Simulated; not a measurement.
# O6Sr2ReGd, BLYP: a self-consistent calculation at fixed positions

Program: an electronic-structure code (development build), plane waves with its own PAW datasets. The cell is a known structure type with other elements put in, at an estimated volume. It was generated, and needn't be a real material.

## Input

Lengths are in Å, energies in eV and positions fractional. Keys for the starting density, mixing and convergence are left out.

```yaml
crystal:
  lattice:
    - [0.0, 4.18378, 4.18378]
    - [4.18378, 0.0, 4.18378]
    - [4.18378, 4.18378, 0.0]
  atoms:
    - { symbol: O, position: [0.75, 0.25, 0.25] }
    - { symbol: O, position: [0.25, 0.75, 0.25] }
    - { symbol: O, position: [0.25, 0.75, 0.75] }
    - { symbol: O, position: [0.75, 0.25, 0.75] }
    - { symbol: O, position: [0.25, 0.25, 0.75] }
    - { symbol: O, position: [0.75, 0.75, 0.25] }
    - { symbol: Sr, position: [0.25, 0.25, 0.25] }
    - { symbol: Sr, position: [0.75, 0.75, 0.75] }
    - { symbol: Re, position: [0.0, 0.0, 0.0] }
    - { symbol: Gd, position: [0.5, 0.5, 0.5] }
kpoints:
  mp_grid: { grid: [4, 4, 4], shift: [0.0, 0.0, 0.0] }
magnetization:
  spin_polarized: false
scf:
  occupations: { method: gaussian, width: 0.0282 }
  lower_state_search: "off"
hamiltonian:
  pseudopotentials: { kind: paw }
  xc: blyp
basis:
  ecutwfc: 420
```

## Result

- Free energy: -30778.5317 eV per cell, -3077.8532 eV per atom (its zero depends on the PAW datasets)
- Energy extrapolated to zero smearing: -30778.5268 eV per cell
- Valence electrons: 89
- k-points at the start of the run: 8
- Spin: not polarised

Electrons near each atom are the smooth valence density's integral over a sphere (radii in Å: O 0.95, Sr 1.40, Re 1.40, Gd 1.40). The spheres may overlap, only waves up to 11 Å⁻¹ are summed, and the values aren't ionic charges.

| Atom | Electrons |
|---|---|
| O 1 | 5.69 |
| O 2 | 5.69 |
| O 3 | 5.69 |
| O 4 | 5.69 |
| O 5 | 5.69 |
| O 6 | 5.69 |
| Sr 7 | 7.94 |
| Sr 8 | 7.94 |
| Re 9 | 13.62 |
| Gd 10 | 16.61 |

Long-wave Fourier components of the smooth valence density, as its integral over the cell times exp(-iG·r), in electrons:

| h k l | d, Å | Re | Im |
|---|---|---|---|
| 0 0 1 | 4.831 | -2.74 | 0.00 |
| 0 1 0 | 4.831 | -2.74 | 0.00 |
| 1 0 0 | 4.831 | -2.74 | 0.00 |
| 1 1 1 | 4.831 | -2.74 | 0.00 |
| 0 1 1 | 4.184 | 21.7 | 0.00 |
| 1 0 1 | 4.184 | 21.7 | 0.00 |
| 1 1 0 | 4.184 | 21.7 | 0.00 |
| 0 1 -1 | 2.958 | 18.4 | 0.00 |
| 1 0 -1 | 2.958 | 18.4 | 0.00 |
| 1 1 2 | 2.958 | 18.4 | 0.00 |
| 1 2 1 | 2.958 | 18.4 | 0.00 |
| 1 -1 0 | 2.958 | 18.4 | 0.00 |
| 2 1 1 | 2.958 | 18.4 | 0.00 |
| 0 1 2 | 2.523 | -2.30 | 0.00 |

This state isn't known to be the ground state.
